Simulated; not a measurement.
# CrO2H, HSE06: a self-consistent calculation at fixed positions

Program: an electronic-structure code (development build), plane waves with its own PAW datasets. The cell matches entry 9012133 of the Crystallography Open Database, at 0.982 times its volume per atom.

## Input

Lengths are in Å, energies in eV and positions fractional. Keys for the starting density, mixing and convergence are left out.

```yaml
crystal:
  lattice:
    - [1.48348201, 0.85649343, 4.46618039]
    - [-1.48348201, 0.85649343, 4.46618039]
    - [0.0, -1.71297693, 4.46618039]
  atoms:
    - { symbol: Cr, position: [0.0, 0.0, 0.0], spin: 3.0 }
    - { symbol: O, position: [0.6, 0.6, 0.6] }
    - { symbol: O, position: [0.4091, 0.4091, 0.4091] }
    - { symbol: H, position: [0.4868, 0.4868, 0.4868] }
kpoints:
  mp_grid: { grid: [4, 4, 4], shift: [0, 0, 0] }
magnetization:
  spin_polarized: true
scf:
  occupations: { method: fermi_dirac }
hamiltonian:
  pseudopotentials: { kind: paw }
  xc: hse06
basis:
  ecutwfc: 420
```

## Result

The hybrid ran on the mesh above. Its free energy and density were then corrected to a 7×7×7 mesh, by adding the change that a PBE run showed between the two meshes.

- Free energy: -4529.4565 eV per cell, -1132.3641 eV per atom (its zero depends on the PAW datasets)
- Valence electrons: 27
- k-points at the start of the run: 13
- Spin: collinear
- Total spin moment of the cell: about 3.0 μB

Electrons near each atom are the smooth valence density's integral over a sphere (radii in Å: Cr 1.40, O 0.95, H 0.66). The spheres may overlap, only waves up to 11 Å⁻¹ are summed, and the values aren't ionic charges. The spin moments are the program's own, from other spheres that don't overlap.

| Atom | Electrons | Spin moment, μB |
|---|---|---|
| Cr 1 | 14.31 | 2.43 |
| O 2 | 5.85 | 0.01 |
| O 3 | 5.96 | 0.00 |
| H 4 | 0.91 | 0.01 |

Long-wave Fourier components of the smooth valence density, as the integral over the cell of the density times exp(-iG·r), in electrons:

| h k l | d, Å | Re | Im |
|---|---|---|---|
| 1 1 1 | 4.466 | 13.0 | -0.35 |
| 0 0 1 | 2.523 | 1.22 | 0.17 |
| 0 1 0 | 2.523 | 1.22 | 0.17 |
| 1 0 0 | 2.523 | 1.22 | 0.17 |
| 0 1 1 | 2.399 | 11.0 | -0.11 |
| 1 0 1 | 2.399 | 11.0 | -0.11 |
| 1 1 0 | 2.399 | 11.0 | -0.11 |
| 2 2 2 | 2.233 | 1.47 | 1.23 |
| 1 1 2 | 2.039 | 2.48 | 0.67 |
| 1 2 1 | 2.039 | 2.48 | 0.67 |
| 2 1 1 | 2.039 | 2.48 | 0.67 |
| 1 2 2 | 1.855 | 11.2 | -0.92 |
| 2 1 2 | 1.855 | 11.2 | -0.92 |
| 2 2 1 | 1.855 | 11.2 | -0.92 |

This state isn't known to be the ground state. The atoms' spin moments are those before the correction to the finer mesh. A hybrid can settle in a wrong state on a partly filled d or f shell, so these values are doubtful.
